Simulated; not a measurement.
# C5NPOH6, r2SCAN: a self-consistent calculation at fixed positions

Program: an electronic-structure code (development build), plane waves with its own PAW datasets. The system is an isolated atom, molecule or cluster in a periodic box.

## Input

Lengths are in Å, energies in eV and positions fractional. Keys for the starting density, mixing and convergence are left out.

```yaml
crystal:
  lattice:
    - [16.576742, 0.0, 0.0]
    - [0.0, 16.036516, 0.0]
    - [0.0, 0.0, 16.325242]
  atoms:
    - { symbol: C, position: [0.563911962, 0.425230216, 0.562860555] }
    - { symbol: C, position: [0.590016873, 0.399780023, 0.483642071] }
    - { symbol: C, position: [0.560127998, 0.424148379, 0.413466637] }
    - { symbol: "N", position: [0.499288961, 0.473120456, 0.414789286] }
    - { symbol: C, position: [0.457974788, 0.503193199, 0.485757246] }
    - { symbol: C, position: [0.496515967, 0.474048991, 0.565734337] }
    - { symbol: P, position: [0.367481983, 0.56538837, 0.4912553] }
    - { symbol: O, position: [0.46261613, 0.500365185, 0.63364632] }
    - { symbol: H, position: [0.590663177, 0.407316957, 0.617681979] }
    - { symbol: H, position: [0.648571773, 0.363266864, 0.4814927] }
    - { symbol: H, position: [0.583916476, 0.406389375, 0.356842182] }
    - { symbol: H, position: [0.40443378, 0.636733136, 0.47703284] }
    - { symbol: H, position: [0.351428227, 0.553656805, 0.406483725] }
    - { symbol: H, position: [0.405211373, 0.475821793, 0.643157818] }
kpoints:
  mp_grid: { grid: [1, 1, 1], shift: [0.0, 0.0, 0.0] }
magnetization:
  spin_polarized: false
scf:
  occupations: { method: fermi_dirac }
  lower_state_search: "off"
hamiltonian:
  pseudopotentials: { kind: paw }
  xc: r2scan
basis:
  ecutwfc: 500
```

## Result

- Free energy: -3063.0878 eV per cell, -218.7920 eV per atom (its zero depends on the PAW datasets)
- Energy extrapolated to zero smearing: -3063.0878 eV per cell
- Valence electrons: 42
- k-points at the start of the run: 1
- Spin: not polarised

Electrons near each atom are the smooth valence density's integral over a sphere (radii in Å: C 1.06, N 1.02, P 1.39, O 0.95, H 0.66). The spheres may overlap, only waves up to 11 Å⁻¹ are summed, and the values aren't ionic charges.

| Atom | Electrons |
|---|---|
| C 1 | 4.76 |
| C 2 | 4.77 |
| C 3 | 5.24 |
| N 4 | 5.45 |
| C 5 | 4.38 |
| C 6 | 5.03 |
| P 7 | 5.29 |
| O 8 | 6.04 |
| H 9 | 0.93 |
| H 10 | 0.83 |
| H 11 | 0.94 |
| H 12 | 0.82 |
| H 13 | 0.74 |
| H 14 | 0.86 |

Long-wave Fourier components of the smooth valence density, as its integral over the cell times exp(-iG·r), in electrons:

| h k l | d, Å | Re | Im |
|---|---|---|---|
| 1 0 0 | 16.577 | -36.8 | -1.08 |
| 0 0 1 | 16.325 | -36.1 | 1.71 |
| 0 1 0 | 16.037 | -38.0 | -6.15 |
| 1 0 1 | 11.632 | 32.5 | -1.07 |
| 1 0 -1 | 11.632 | 30.3 | 2.77 |
| 1 1 0 | 11.526 | 39.1 | 7.51 |
| 1 -1 0 | 11.526 | 27.9 | -4.26 |
| 0 1 1 | 11.440 | 32.1 | 3.23 |
| 0 1 -1 | 11.440 | 32.8 | 7.21 |
| 1 1 1 | 9.416 | -34.3 | -4.77 |
| 1 1 -1 | 9.416 | -33.0 | -7.91 |
| 1 -1 1 | 9.416 | -24.7 | 6.40 |
| 1 -1 -1 | 9.416 | -21.8 | 0.99 |
| 2 0 0 | 8.288 | 24.4 | 0.47 |

This state isn't known to be the ground state.
